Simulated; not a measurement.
# Sn4O6, PBE: a self-consistent calculation at fixed positions

Program: an electronic-structure code (development build), plane waves with its own PAW datasets. The cell is a known structure type with other elements put in, at an estimated volume. It was generated, and needn't be a real material.

## Input

Lengths are in Å, energies in eV and positions fractional. Keys for the starting density, mixing and convergence are left out.

```yaml
crystal:
  lattice:
    - [0.0, 3.31862, 0.0]
    - [6.67308, -1.65931, 0.0]
    - [1.514463, 0.0, -6.151876]
  atoms:
    - { symbol: Sn, position: [0.0905, 0.181, 0.2054] }
    - { symbol: Sn, position: [0.9095, 0.819, 0.7946] }
    - { symbol: Sn, position: [0.65866, 0.31732, 0.68598] }
    - { symbol: Sn, position: [0.34134, 0.68268, 0.31402] }
    - { symbol: O, position: [0.1645, 0.329, 0.8902] }
    - { symbol: O, position: [0.8355, 0.671, 0.1098] }
    - { symbol: O, position: [0.1733, 0.3466, 0.4368] }
    - { symbol: O, position: [0.8267, 0.6534, 0.5632] }
    - { symbol: O, position: [0.4959, 0.9918, 0.7434] }
    - { symbol: O, position: [0.5041, 0.0082, 0.2566] }
kpoints:
  mp_grid: { grid: [6, 3, 3], shift: [0.5, 0.5, 0.0] }
magnetization:
  spin_polarized: false
scf:
  occupations: { method: fermi_dirac, width: 0.0732 }
  lower_state_search: "off"
hamiltonian:
  pseudopotentials: { kind: paw }
  xc: pbe
basis:
  ecutwfc: 420
```

## Result

- Free energy: -27496.2379 eV per cell, -2749.6238 eV per atom (its zero depends on the PAW datasets)
- Energy extrapolated to zero smearing: -27496.1988 eV per cell
- Valence electrons: 92
- k-points at the start of the run: 27
- Spin: not polarised

Electrons near each atom are the smooth valence density's integral over a sphere (radii in Å: Sn 1.40, O 0.95). The spheres may overlap, only waves up to 11 Å⁻¹ are summed, and the values aren't ionic charges.

| Atom | Electrons |
|---|---|
| Sn 1 | 12.75 |
| Sn 2 | 12.75 |
| Sn 3 | 12.45 |
| Sn 4 | 12.45 |
| O 5 | 5.73 |
| O 6 | 5.73 |
| O 7 | 5.72 |
| O 8 | 5.72 |
| O 9 | 5.77 |
| O 10 | 5.77 |

Long-wave Fourier components of the smooth valence density, as the integral over the cell of the density times exp(-iG·r), in electrons:

| h k l | d, Å | Re | Im |
|---|---|---|---|
| 0 1 0 | 6.480 | -0.35 | 0.00 |
| 0 0 1 | 6.152 | -4.85 | 0.00 |
| 0 1 1 | 5.113 | 8.72 | 0.00 |
| 0 1 -1 | 4.008 | 5.34 | 0.00 |
| 0 2 0 | 3.240 | -21.6 | 0.00 |
| 1 0 0 | 3.215 | 4.80 | 0.00 |
| 1 -1 0 | 3.215 | 4.80 | 0.00 |
| 0 2 1 | 3.199 | -26.7 | 0.00 |
| 0 1 2 | 3.078 | -20.3 | 0.00 |
| 0 0 2 | 3.076 | -26.4 | 0.00 |
| 1 0 1 | 2.921 | -11.2 | 0.00 |
| 1 -1 -1 | 2.921 | -11.2 | 0.00 |
| 1 0 -1 | 2.782 | 24.5 | 0.00 |
| 1 -1 1 | 2.782 | 24.5 | 0.00 |

This state isn't known to be the ground state.
